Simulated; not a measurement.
# TiCr3N, a composed functional: a self-consistent calculation at fixed positions

Program: an electronic-structure code (development build), plane waves with its own PAW datasets. The cell is a known structure type with other elements put in, at an estimated volume. It was generated, and needn't be a real material.

## Input

Lengths are in Å, energies in eV and positions fractional. Keys for the starting density, mixing and convergence are left out.

```yaml
crystal:
  lattice:
    - [3.72435748, 0.0, 0.0]
    - [0.0, 3.72435748, 0.0]
    - [0.0, 0.0, 3.72435748]
  atoms:
    - { symbol: Ti, position: [0.0, 0.0, 0.0] }
    - { symbol: Cr, position: [0.0, 0.5, 0.5] }
    - { symbol: Cr, position: [0.5, 0.0, 0.5] }
    - { symbol: Cr, position: [0.5, 0.5, 0.0] }
    - { symbol: "N", position: [0.5, 0.5, 0.5] }
kpoints:
  mp_grid: { grid: [5, 5, 5], shift: [0.0, 0.0, 0.0] }
magnetization:
  spin_polarized: false
scf:
  occupations: { method: fermi_dirac }
  lower_state_search: "off"
hamiltonian:
  pseudopotentials: { kind: paw }
  xc: { exchange: { rpbe: 0.37, pbe: 0.63 }, correlation: vwn5 }
basis:
  ecutwfc: 420
```

## Result

- Free energy: -13129.9774 eV per cell, -2625.9955 eV per atom (its zero depends on the PAW datasets)
- Energy extrapolated to zero smearing: -13129.8802 eV per cell
- Valence electrons: 59
- k-points at the start of the run: 10
- Spin: not polarised

Electrons near each atom are the smooth valence density's integral over a sphere (radii in Å: Ti 1.40, Cr 1.40, N 1.02). The spheres may overlap, only waves up to 11 Å⁻¹ are summed, and the values aren't ionic charges.

| Atom | Electrons |
|---|---|
| Ti 1 | 11.38 |
| Cr 2 | 14.59 |
| Cr 3 | 14.59 |
| Cr 4 | 14.59 |
| N 5 | 5.54 |

Long-wave Fourier components of the smooth valence density, as its integral over the cell times exp(-iG·r), in electrons:

| h k l | d, Å | Re | Im |
|---|---|---|---|
| 0 0 1 | 3.724 | -5.93 | 0.00 |
| 0 1 0 | 3.724 | -5.93 | 0.00 |
| 1 0 0 | 3.724 | -5.93 | 0.00 |
| 0 1 1 | 2.634 | 0.94 | 0.00 |
| 0 1 -1 | 2.634 | 0.94 | 0.00 |
| 1 0 1 | 2.634 | 0.94 | 0.00 |
| 1 0 -1 | 2.634 | 0.94 | 0.00 |
| 1 1 0 | 2.634 | 0.94 | 0.00 |
| 1 -1 0 | 2.634 | 0.94 | 0.00 |
| 1 1 1 | 2.150 | 24.3 | 0.00 |
| 1 1 -1 | 2.150 | 24.3 | 0.00 |
| 1 -1 1 | 2.150 | 24.3 | 0.00 |
| 1 -1 -1 | 2.150 | 24.3 | 0.00 |
| 0 0 2 | 1.862 | 24.6 | 0.00 |

This state isn't known to be the ground state.
